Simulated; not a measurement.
# F6NaBiSe2, r2SCANh: a self-consistent calculation at fixed positions

Program: an electronic-structure code (development build), plane waves with its own PAW datasets. The cell is a known structure type with other elements put in, at an estimated volume. It was generated, and needn't be a real material.

## Input

Lengths are in Å, energies in eV and positions fractional. Keys for the starting density, mixing and convergence are left out.

```yaml
crystal:
  lattice:
    - [0.0, 4.295394, 4.295394]
    - [4.295394, 0.0, 4.295394]
    - [4.295394, 4.295394, 0.0]
  atoms:
    - { symbol: F, position: [0.76, 0.24, 0.24] }
    - { symbol: F, position: [0.24, 0.76, 0.24] }
    - { symbol: F, position: [0.24, 0.76, 0.76] }
    - { symbol: F, position: [0.76, 0.24, 0.76] }
    - { symbol: F, position: [0.24, 0.24, 0.76] }
    - { symbol: F, position: [0.76, 0.76, 0.24] }
    - { symbol: Na, position: [0.5, 0.5, 0.5] }
    - { symbol: Bi, position: [0.0, 0.0, 0.0] }
    - { symbol: Se, position: [0.25, 0.25, 0.25] }
    - { symbol: Se, position: [0.75, 0.75, 0.75] }
kpoints:
  mp_grid: { grid: [2, 2, 2], shift: [0, 0, 0] }
magnetization:
  spin_polarized: false
scf:
  occupations: { method: fermi_dirac }
hamiltonian:
  pseudopotentials: { kind: paw }
  xc: r2scanh
basis:
  ecutwfc: 500
```

## Result

The hybrid ran on the mesh above. Its free energy and density were then corrected to a 4×4×4 mesh, by adding the change that an r2SCAN run showed between the two meshes.

- Free energy: -29705.1259 eV per cell, -2970.5126 eV per atom (its zero depends on the PAW datasets)
- Valence electrons: 98
- k-points at the start of the run: 3
- Spin: not polarised

Electrons near each atom are the smooth valence density's integral over a sphere (radii in Å: F 0.96, Na 1.40, Bi 1.40, Se 1.40). The spheres may overlap, only waves up to 11 Å⁻¹ are summed, and the values aren't ionic charges.

| Atom | Electrons |
|---|---|
| F 1 | 6.71 |
| F 2 | 6.71 |
| F 3 | 6.71 |
| F 4 | 6.71 |
| F 5 | 6.71 |
| F 6 | 6.71 |
| Na 7 | 8.52 |
| Bi 8 | 13.01 |
| Se 9 | 14.44 |
| Se 10 | 14.44 |

Long-wave Fourier components of the smooth valence density, as its integral over the cell times exp(-iG·r), in electrons:

| h k l | d, Å | Re | Im |
|---|---|---|---|
| 0 0 1 | 4.960 | 5.73 | 0.00 |
| 0 1 0 | 4.960 | 5.73 | 0.00 |
| 1 0 0 | 4.960 | 5.73 | 0.00 |
| 1 1 1 | 4.960 | 5.73 | 0.00 |
| 0 1 1 | 4.295 | 4.56 | 0.00 |
| 1 0 1 | 4.295 | 4.56 | 0.00 |
| 1 1 0 | 4.295 | 4.56 | 0.00 |
| 0 1 -1 | 3.037 | 25.3 | 0.00 |
| 1 0 -1 | 3.037 | 25.3 | 0.00 |
| 1 1 2 | 3.037 | 25.3 | 0.00 |
| 1 2 1 | 3.037 | 25.3 | 0.00 |
| 1 -1 0 | 3.037 | 25.3 | 0.00 |
| 2 1 1 | 3.037 | 25.3 | 0.00 |
| 0 1 2 | 2.590 | -0.27 | 0.00 |

This state isn't known to be the ground state.
